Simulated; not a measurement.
# Ag4Ga4O8, PBEsol: a self-consistent calculation at fixed positions

Program: an electronic-structure code (development build), plane waves with its own PAW datasets. The cell is strained, with displaced atoms. It was generated, and needn't be a real material.

## Input

Lengths are in Å, energies in eV and positions fractional. Keys for the starting density, mixing and convergence are left out.

```yaml
crystal:
  lattice:
    - [5.377201, 0.055975, 0.119453]
    - [0.071934, 6.982161, 0.001741]
    - [0.117456, 0.001332, 5.694584]
  atoms:
    - { symbol: Ag, position: [0.446104, 0.128071, 0.4898] }
    - { symbol: Ag, position: [0.552245, 0.87084, 0.990054] }
    - { symbol: Ag, position: [0.045059, 0.621714, 0.991622] }
    - { symbol: Ag, position: [0.949429, 0.37342, 0.497474] }
    - { symbol: Ga, position: [0.062526, 0.125007, 0.995799] }
    - { symbol: Ga, position: [0.94066, 0.873388, 0.497063] }
    - { symbol: Ga, position: [0.442145, 0.623715, 0.497588] }
    - { symbol: Ga, position: [0.556866, 0.372803, 0.997475] }
    - { symbol: O, position: [0.386024, 0.172383, 0.928043] }
    - { symbol: O, position: [0.620192, 0.825449, 0.421827] }
    - { symbol: O, position: [0.122799, 0.670159, 0.426638] }
    - { symbol: O, position: [0.879461, 0.33269, 0.928161] }
    - { symbol: O, position: [0.046433, 0.092031, 0.325676] }
    - { symbol: O, position: [0.960708, 0.91925, 0.829754] }
    - { symbol: O, position: [0.463527, 0.589088, 0.832787] }
    - { symbol: O, position: [0.54469, 0.416468, 0.341861] }
kpoints:
  mp_grid: { grid: [4, 3, 3], shift: [0.0, 0.5, 0.0] }
magnetization:
  spin_polarized: false
scf:
  occupations: { method: cold, width: 0.075 }
  lower_state_search: "off"
hamiltonian:
  pseudopotentials: { kind: paw }
  xc: pbesol
basis:
  ecutwfc: 420
```

## Result

- Free energy: -49545.9206 eV per cell, -3096.6200 eV per atom (its zero depends on the PAW datasets)
- Energy extrapolated to zero smearing: -49545.9206 eV per cell
- Valence electrons: 176
- k-points at the start of the run: 19
- Spin: not polarised

Electrons near each atom are the smooth valence density's integral over a sphere (radii in Å: Ag 1.40, Ga 1.40, O 0.95). The spheres may overlap, only waves up to 11 Å⁻¹ are summed, and the values aren't ionic charges.

| Atom | Electrons |
|---|---|
| Ag 1 | 17.94 |
| Ag 2 | 17.96 |
| Ag 3 | 17.95 |
| Ag 4 | 17.96 |
| Ga 5 | 13.54 |
| Ga 6 | 13.38 |
| Ga 7 | 13.71 |
| Ga 8 | 13.54 |
| O 9 | 5.77 |
| O 10 | 5.74 |
| O 11 | 5.77 |
| O 12 | 5.77 |
| O 13 | 5.66 |
| O 14 | 5.67 |
| O 15 | 5.67 |
| O 16 | 5.71 |

Long-wave Fourier components of the smooth valence density, as the integral over the cell of the density times exp(-iG·r), in electrons:

| h k l | d, Å | Re | Im |
|---|---|---|---|
| 0 1 0 | 6.981 | -1.05 | -0.48 |
| 0 0 1 | 5.691 | -0.06 | 0.53 |
| 1 0 0 | 5.373 | -0.11 | 0.25 |
| 0 1 -1 | 4.411 | 3.07 | 3.32 |
| 0 1 1 | 4.410 | -2.41 | 2.55 |
| 1 1 0 | 4.301 | -4.56 | -1.26 |
| 1 -1 0 | 4.216 | -2.13 | -0.45 |
| 1 0 1 | 3.993 | -0.26 | 1.14 |
| 1 0 -1 | 3.826 | 0.67 | 0.20 |
| 0 2 0 | 3.490 | -2.88 | -0.48 |
| 1 1 1 | 3.489 | -2.14 | -1.29 |
| 1 -1 1 | 3.443 | -1.93 | -1.37 |
| 1 1 -1 | 3.376 | -0.04 | -1.82 |
| 1 -1 -1 | 3.334 | 1.38 | -0.68 |

This state isn't known to be the ground state.
